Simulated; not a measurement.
# Rh3Be, r2SCAN: a self-consistent calculation at fixed positions

Program: an electronic-structure code (development build), plane waves with its own PAW datasets. The cell is a known structure type with other elements put in, at an estimated volume. It was generated, and needn't be a real material.

## Input

Lengths are in Å, energies in eV and positions fractional. Keys for the starting density, mixing and convergence are left out.

```yaml
crystal:
  lattice:
    - [3.69274998, 0.0, 0.0]
    - [0.0, 3.69274998, 0.0]
    - [0.0, 0.0, 3.69274998]
  atoms:
    - { symbol: Rh, position: [0.0, 0.5, 0.5] }
    - { symbol: Rh, position: [0.5, 0.0, 0.5] }
    - { symbol: Rh, position: [0.5, 0.5, 0.0] }
    - { symbol: Be, position: [0.0, 0.0, 0.0] }
kpoints:
  mp_grid: { grid: [5, 5, 5], shift: [0.0, 0.0, 0.0] }
magnetization:
  spin_polarized: false
scf:
  occupations: { method: fermi_dirac, width: 0.0504 }
  lower_state_search: "off"
hamiltonian:
  pseudopotentials: { kind: paw }
  xc: r2scan
basis:
  ecutwfc: 500
```

## Result

- Free energy: -19339.5911 eV per cell, -4834.8978 eV per atom (its zero depends on the PAW datasets)
- Energy extrapolated to zero smearing: -19339.5756 eV per cell
- Valence electrons: 53
- k-points at the start of the run: 10
- Spin: not polarised

Electrons near each atom are the smooth valence density's integral over a sphere (radii in Å: Rh 1.40, Be 1.31). The spheres may overlap, only waves up to 11 Å⁻¹ are summed, and the values aren't ionic charges.

| Atom | Electrons |
|---|---|
| Rh 1 | 16.55 |
| Rh 2 | 16.55 |
| Rh 3 | 16.55 |
| Be 4 | 1.94 |

Long-wave Fourier components of the smooth valence density, as its integral over the cell times exp(-iG·r), in electrons:

| h k l | d, Å | Re | Im |
|---|---|---|---|
| 0 0 1 | 3.693 | -11.5 | 0.00 |
| 0 1 0 | 3.693 | -11.5 | 0.00 |
| 1 0 0 | 3.693 | -11.5 | 0.00 |
| 0 1 1 | 2.611 | -9.08 | 0.00 |
| 0 1 -1 | 2.611 | -9.08 | 0.00 |
| 1 0 1 | 2.611 | -9.08 | 0.00 |
| 1 0 -1 | 2.611 | -9.08 | 0.00 |
| 1 1 0 | 2.611 | -9.08 | 0.00 |
| 1 -1 0 | 2.611 | -9.08 | 0.00 |
| 1 1 1 | 2.132 | 22.0 | 0.00 |
| 1 1 -1 | 2.132 | 22.0 | 0.00 |
| 1 -1 1 | 2.132 | 22.0 | 0.00 |
| 1 -1 -1 | 2.132 | 22.0 | 0.00 |
| 0 0 2 | 1.846 | 17.5 | 0.00 |

This state isn't known to be the ground state.
